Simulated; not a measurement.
# Ba7F16, r2SCAN: a self-consistent calculation at fixed positions

Program: an electronic-structure code (development build), plane waves with its own PAW datasets. The cell is a crystal's, with a point defect. It was generated, and needn't be a real material.

## Input

Lengths are in Å, energies in eV and positions fractional. Keys for the starting density, mixing and convergence are left out.

```yaml
crystal:
  lattice:
    - [0.0, 6.19222063, 6.19222063]
    - [6.19222063, 0.0, 6.19222063]
    - [6.19222063, 6.19222063, 0.0]
  atoms:
    - { symbol: Ba, position: [0.0, 0.0, 0.5] }
    - { symbol: Ba, position: [0.0, 0.5, 0.0] }
    - { symbol: Ba, position: [0.0, 0.5, 0.5] }
    - { symbol: Ba, position: [0.5, 0.0, 0.0] }
    - { symbol: Ba, position: [0.5, 0.0, 0.5] }
    - { symbol: Ba, position: [0.5, 0.5, 0.0] }
    - { symbol: Ba, position: [0.5, 0.5, 0.5] }
    - { symbol: F, position: [0.130082906, 0.130082906, 0.130082906], spin: 0.25 }
    - { symbol: F, position: [0.130082906, 0.130082906, 0.609751282], spin: 0.25 }
    - { symbol: F, position: [0.130082906, 0.609751282, 0.130082906], spin: 0.25 }
    - { symbol: F, position: [0.125, 0.625, 0.625] }
    - { symbol: F, position: [0.609751282, 0.130082906, 0.130082906], spin: 0.25 }
    - { symbol: F, position: [0.625, 0.125, 0.625] }
    - { symbol: F, position: [0.625, 0.625, 0.125] }
    - { symbol: F, position: [0.625, 0.625, 0.625] }
    - { symbol: F, position: [0.375, 0.375, 0.375] }
    - { symbol: F, position: [0.375, 0.375, 0.875] }
    - { symbol: F, position: [0.375, 0.875, 0.375] }
    - { symbol: F, position: [0.390248718, 0.869917094, 0.869917094], spin: 0.25 }
    - { symbol: F, position: [0.875, 0.375, 0.375] }
    - { symbol: F, position: [0.869917094, 0.390248718, 0.869917094], spin: 0.25 }
    - { symbol: F, position: [0.869917094, 0.869917094, 0.390248718], spin: 0.25 }
    - { symbol: F, position: [0.869917094, 0.869917094, 0.869917094], spin: 0.25 }
kpoints:
  mp_grid: { grid: [3, 3, 3], shift: [0.0, 0.0, 0.0] }
magnetization:
  spin_polarized: true
scf:
  occupations: { method: fermi_dirac }
hamiltonian:
  pseudopotentials: { kind: paw }
  xc: r2scan
basis:
  ecutwfc: 500
```

## Result

- Free energy: -54746.5882 eV per cell, -2380.2864 eV per atom (its zero depends on the PAW datasets)
- Energy extrapolated to zero smearing: -54746.3033 eV per cell
- Valence electrons: 182
- k-points at the start of the run: 4
- Spin: collinear
- Total spin moment of the cell: about 1.8 μB

Electrons near each atom are the smooth valence density's integral over a sphere (radii in Å: Ba 1.40, F 0.96). The spheres may overlap, only waves up to 11 Å⁻¹ are summed, and the values aren't ionic charges. The spin moments are the program's own, from other spheres that don't overlap.

| Atom | Electrons | Spin moment, μB |
|---|---|---|
| Ba 1 | 7.35 | 0.01 |
| Ba 2 | 7.35 | 0.01 |
| Ba 3 | 7.35 | 0.01 |
| Ba 4 | 7.35 | 0.01 |
| Ba 5 | 7.35 | 0.01 |
| Ba 6 | 7.35 | 0.01 |
| Ba 7 | 7.35 | 0.00 |
| F 8 | 6.64 | 0.20 |
| F 9 | 6.64 | 0.20 |
| F 10 | 6.64 | 0.20 |
| F 11 | 6.72 | 0.02 |
| F 12 | 6.64 | 0.20 |
| F 13 | 6.72 | 0.02 |
| F 14 | 6.72 | 0.02 |
| F 15 | 6.72 | 0.02 |
| F 16 | 6.72 | 0.02 |
| F 17 | 6.72 | 0.02 |
| F 18 | 6.72 | 0.02 |
| F 19 | 6.64 | 0.20 |
| F 20 | 6.72 | 0.02 |
| F 21 | 6.64 | 0.20 |
| F 22 | 6.64 | 0.20 |
| F 23 | 6.64 | 0.20 |

Long-wave Fourier components of the smooth valence density, as its integral over the cell times exp(-iG·r), in electrons:

| h k l | d, Å | Re | Im |
|---|---|---|---|
| 1 1 1 | 7.150 | -9.61 | 0.00 |
| 0 0 1 | 7.150 | -9.61 | 0.00 |
| 0 1 0 | 7.150 | -9.61 | 0.00 |
| 1 0 0 | 7.150 | -9.61 | 0.00 |
| 0 1 1 | 6.192 | -10.7 | 0.00 |
| 1 0 1 | 6.192 | -10.7 | 0.00 |
| 1 1 0 | 6.192 | -10.7 | 0.00 |
| 1 1 2 | 4.379 | -5.42 | 0.00 |
| 1 2 1 | 4.379 | -5.42 | 0.00 |
| 1 -1 0 | 4.379 | -5.42 | 0.00 |
| 2 1 1 | 4.379 | -5.42 | 0.00 |
| 0 1 -1 | 4.379 | -5.42 | 0.00 |
| 1 0 -1 | 4.379 | -5.42 | 0.00 |
| 1 2 0 | 3.734 | -5.01 | 0.00 |

This state isn't known to be the ground state.
